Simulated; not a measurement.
# Sn2P2, PBE: a self-consistent calculation at fixed positions

Program: an electronic-structure code (development build), plane waves with its own PAW datasets. The cell is strained, with displaced atoms. It was generated, and needn't be a real material.

## Input

Lengths are in Å, energies in eV and positions fractional. Keys for the starting density, mixing and convergence are left out.

```yaml
crystal:
  lattice:
    - [-1.902454, 5.620041, 2.970964]
    - [3.703347, -0.015829, -0.034741]
    - [1.870796, 1.822104, -2.892538]
  atoms:
    - { symbol: Sn, position: [0.001682, 0.002728, 0.993471] }
    - { symbol: Sn, position: [0.499756, 0.987325, 0.488052] }
    - { symbol: P, position: [0.226796, 0.477223, 0.361659] }
    - { symbol: P, position: [0.719825, 0.4346, 0.85499] }
kpoints:
  mp_grid: { grid: [3, 6, 5], shift: [0.5, 0.0, 0.5] }
magnetization:
  spin_polarized: false
scf:
  occupations: { method: methfessel_paxton, width: 0.0246 }
  lower_state_search: "off"
hamiltonian:
  pseudopotentials: { kind: paw }
  xc: pbe
basis:
  ecutwfc: 420
```

## Result

- Free energy: -13559.2222 eV per cell, -3389.8056 eV per atom (its zero depends on the PAW datasets)
- Energy extrapolated to zero smearing: -13559.2222 eV per cell
- Valence electrons: 38
- k-points at the start of the run: 46
- Spin: not polarised

Electrons near each atom are the smooth valence density's integral over a sphere (radii in Å: Sn 1.40, P 1.39). The spheres may overlap, only waves up to 11 Å⁻¹ are summed, and the values aren't ionic charges.

| Atom | Electrons |
|---|---|
| Sn 1 | 12.37 |
| Sn 2 | 12.43 |
| P 3 | 4.72 |
| P 4 | 4.66 |

Long-wave Fourier components of the smooth valence density, as its integral over the cell times exp(-iG·r), in electrons:

| h k l | d, Å | Re | Im |
|---|---|---|---|
| 1 0 0 | 6.320 | -0.17 | -0.17 |
| 0 0 1 | 3.396 | -0.06 | -0.25 |
| 0 1 1 | 3.183 | 0.68 | -1.35 |
| 1 -1 0 | 3.175 | -0.43 | 0.77 |
| 2 0 0 | 3.160 | 13.2 | -1.49 |
| 1 -1 -1 | 3.146 | 13.5 | -3.70 |
| 1 0 1 | 3.100 | 13.3 | 2.77 |
| 0 1 0 | 3.093 | 13.0 | -0.52 |
| 1 0 -1 | 2.894 | 17.9 | 1.59 |
| 2 -1 0 | 2.635 | 17.0 | -0.42 |
| 1 1 1 | 2.614 | 16.7 | 0.60 |
| 2 -1 -1 | 2.552 | -0.12 | 0.57 |
| 1 1 0 | 2.501 | 0.32 | -0.58 |
| 2 0 1 | 2.415 | 0.14 | -0.42 |

This state isn't known to be the ground state.
